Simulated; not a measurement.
# NdCuGa3, PBE: a self-consistent calculation at fixed positions

Program: an electronic-structure code (development build), plane waves with its own PAW datasets. The cell is strained, with displaced atoms. It was generated, and needn't be a real material.

## Input

Lengths are in Å, energies in eV and positions fractional. Keys for the starting density, mixing and convergence are left out.

```yaml
crystal:
  lattice:
    - [-0.019942, 4.117683, -0.028068]
    - [4.137652, -0.019942, 0.022551]
    - [2.030852, 2.083724, -5.134136]
  atoms:
    - { symbol: Nd, position: [0.546086, 0.588134, 0.879962] }
    - { symbol: Cu, position: [0.220226, 0.197415, 0.619198] }
    - { symbol: Ga, position: [0.966966, 0.970953, 0.092137] }
    - { symbol: Ga, position: [0.838073, 0.320736, 0.356604] }
    - { symbol: Ga, position: [0.31507, 0.800833, 0.3618] }
kpoints:
  mp_grid: { grid: [5, 5, 4], shift: [0.0, 0.5, 0.5] }
magnetization:
  spin_polarized: false
scf:
  occupations: { method: fermi_dirac }
  lower_state_search: "off"
hamiltonian:
  pseudopotentials: { kind: paw }
  xc: pbe
basis:
  ecutwfc: 420
```

## Result

- Free energy: -25305.7212 eV per cell, -5061.1442 eV per atom (its zero depends on the PAW datasets)
- Energy extrapolated to zero smearing: -25305.4083 eV per cell
- Valence electrons: 72
- k-points at the start of the run: 50
- Spin: not polarised

Electrons near each atom are the smooth valence density's integral over a sphere (radii in Å: Nd 1.40, Cu 1.40, Ga 1.40). The spheres may overlap, only waves up to 11 Å⁻¹ are summed, and the values aren't ionic charges.

| Atom | Electrons |
|---|---|
| Nd 1 | 11.56 |
| Cu 2 | 18.81 |
| Ga 3 | 12.45 |
| Ga 4 | 12.32 |
| Ga 5 | 12.31 |

Long-wave Fourier components of the smooth valence density, as its integral over the cell times exp(-iG·r), in electrons:

| h k l | d, Å | Re | Im |
|---|---|---|---|
| 0 0 1 | 5.131 | -9.79 | -4.70 |
| 0 1 0 | 3.852 | 6.87 | -8.36 |
| 1 0 1 | 3.839 | 9.45 | 5.58 |
| 0 1 1 | 3.823 | 8.49 | 9.49 |
| 1 0 0 | 3.803 | 6.19 | -11.9 |
| 1 -1 0 | 2.932 | 11.4 | 1.61 |
| 1 1 1 | 2.905 | 11.1 | -5.92 |
| 0 1 -1 | 2.650 | -6.96 | 16.3 |
| 1 0 2 | 2.649 | -10.0 | -14.9 |
| 0 1 2 | 2.622 | -11.0 | -17.2 |
| 1 0 -1 | 2.614 | -7.99 | 20.1 |
| 0 0 2 | 2.565 | 1.39 | 0.35 |
| 1 -1 1 | 2.565 | 13.1 | 22.2 |
| 1 1 2 | 2.530 | 12.5 | 21.3 |

This state isn't known to be the ground state.
